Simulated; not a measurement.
# Pt3Tm, r2SCAN: a self-consistent calculation at fixed positions

Program: an electronic-structure code (development build), plane waves with its own PAW datasets. The cell is a known structure type with other elements put in, at an estimated volume. It was generated, and needn't be a real material.

## Input

Lengths are in Å, energies in eV and positions fractional. Keys for the starting density, mixing and convergence are left out.

```yaml
crystal:
  lattice:
    - [3.988486, 0.0, 0.0]
    - [0.0, 3.988486, 0.0]
    - [0.0, 0.0, 3.988486]
  atoms:
    - { symbol: Pt, position: [0.0, 0.5, 0.5] }
    - { symbol: Pt, position: [0.5, 0.0, 0.5] }
    - { symbol: Pt, position: [0.5, 0.5, 0.0] }
    - { symbol: Tm, position: [0.0, 0.0, 0.0] }
kpoints:
  mp_grid: { grid: [5, 5, 5], shift: [0.0, 0.0, 0.0] }
magnetization:
  spin_polarized: false
scf:
  occupations: { method: fermi_dirac }
  lower_state_search: standard
hamiltonian:
  pseudopotentials: { kind: paw }
  xc: r2scan
basis:
  ecutwfc: 500
```

## Result

- Free energy: -50535.7674 eV per cell, -12633.9418 eV per atom (its zero depends on the PAW datasets)
- Energy extrapolated to zero smearing: -50535.5665 eV per cell
- Valence electrons: 77
- k-points at the start of the run: 63 (the crystal's symmetry wasn't imposed)
- Spin: not polarised

Electrons near each atom are the smooth valence density's integral over a sphere (radii in Å: Pt 1.40, Tm 1.40). The spheres may overlap, only waves up to 11 Å⁻¹ are summed, and the values aren't ionic charges.

| Atom | Electrons |
|---|---|
| Pt 1 | 17.17 |
| Pt 2 | 17.17 |
| Pt 3 | 17.17 |
| Tm 4 | 21.18 |

Long-wave Fourier components of the smooth valence density, as its integral over the cell times exp(-iG·r), in electrons:

| h k l | d, Å | Re | Im |
|---|---|---|---|
| 0 0 1 | 3.989 | 4.73 | 0.00 |
| 0 1 0 | 3.989 | 4.73 | 0.00 |
| 1 0 0 | 3.989 | 4.73 | 0.00 |
| 0 1 1 | 2.820 | 4.90 | 0.00 |
| 0 1 -1 | 2.820 | 4.90 | 0.00 |
| 1 0 1 | 2.820 | 4.90 | 0.00 |
| 1 0 -1 | 2.820 | 4.90 | 0.00 |
| 1 1 0 | 2.820 | 4.90 | 0.00 |
| 1 -1 0 | 2.820 | 4.90 | 0.00 |
| 1 1 1 | 2.303 | 37.0 | 0.00 |
| 1 1 -1 | 2.303 | 37.0 | 0.00 |
| 1 -1 1 | 2.303 | 37.0 | 0.00 |
| 1 -1 -1 | 2.303 | 37.0 | 0.00 |
| 0 0 2 | 1.994 | 30.5 | 0.00 |

This state isn't known to be the ground state.
